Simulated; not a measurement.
# Be2Co2, LDA: a self-consistent calculation at fixed positions

Program: an electronic-structure code (development build), plane waves with its own PAW datasets. The cell is a known structure type with other elements put in, at an estimated volume. It was generated, and needn't be a real material.

## Input

Lengths are in Å, energies in eV and positions fractional. Keys for the starting density, mixing and convergence are left out.

```yaml
crystal:
  lattice:
    - [2.57352, 0.0, 0.0]
    - [0.0, 2.57352, 0.0]
    - [0.0, 0.0, 5.14704]
  atoms:
    - { symbol: Be, position: [0.0, 0.0, 0.0] }
    - { symbol: Co, position: [0.5, 0.5, 0.25], spin: 2.88, spin_axis: [0.39619, 0.88828, 0.23238] }
    - { symbol: Be, position: [0.0, 0.0, 0.5] }
    - { symbol: Co, position: [0.5, 0.5, 0.75], spin: 2.88, spin_axis: [-0.16571, 0.31811, -0.93346] }
kpoints:
  mp_grid: { grid: [7, 7, 4], shift: [0.5, 0.5, 0.0] }
magnetization:
  noncollinear: true
  spin_orbit: false
scf:
  occupations: { method: cold, width: 0.1355 }
hamiltonian:
  pseudopotentials: { kind: paw }
  xc: lda
basis:
  ecutwfc: 420
```

## Result

The moments were held by a constraint that the input above leaves out: spin_locking {"lock_directions": true}.

- Free energy: -10303.3613 eV per cell, -2575.8403 eV per atom (its zero depends on the PAW datasets)
- Energy extrapolated to zero smearing: -10303.3671 eV per cell
- Valence electrons: 38
- k-points at the start of the run: 30
- Spin: spinor wavefunctions
- Total spin moment of the cell: about (0.1, 0.4, -0.2) μB

Electrons near each atom are the smooth valence density's integral over a sphere (radii in Å: Be 1.31, Co 1.39). The spheres may overlap, only waves up to 11 Å⁻¹ are summed, and the values aren't ionic charges. The spin moments are the program's own, under a smooth weight round each atom that overlaps its neighbours', so an atom can show some of a neighbour's spin and they needn't add up to the total.

| Atom | Electrons | Spin moment (x, y, z), μB |
|---|---|---|
| Be 1 | 2.74 | 0.00, 0.01, -0.01 |
| Co 2 | 17.32 | 0.13, 0.29, 0.07 |
| Be 3 | 2.74 | 0.00, 0.01, -0.01 |
| Co 4 | 17.32 | -0.05, 0.11, -0.31 |

Long-wave Fourier components of the smooth valence density, as its integral over the cell times exp(-iG·r), in electrons:

| h k l | d, Å | Re | Im |
|---|---|---|---|
| 0 0 2 | 2.574 | -22.3 | 0.00 |
| 0 1 0 | 2.574 | -22.3 | 0.00 |
| 1 0 0 | 2.574 | -22.3 | 0.00 |
| 0 1 2 | 1.820 | 17.4 | 0.00 |
| 0 1 -2 | 1.820 | 17.4 | 0.00 |
| 1 0 2 | 1.820 | 17.4 | 0.00 |
| 1 0 -2 | 1.820 | 17.4 | 0.00 |
| 1 1 0 | 1.820 | 17.4 | 0.00 |
| 1 -1 0 | 1.820 | 17.4 | 0.00 |
| 1 1 2 | 1.486 | -14.1 | 0.00 |
| 1 1 -2 | 1.486 | -14.1 | 0.00 |
| 1 -1 2 | 1.486 | -14.1 | 0.00 |
| 1 -1 -2 | 1.486 | -14.1 | 0.00 |
| 0 0 4 | 1.287 | 11.2 | 0.00 |
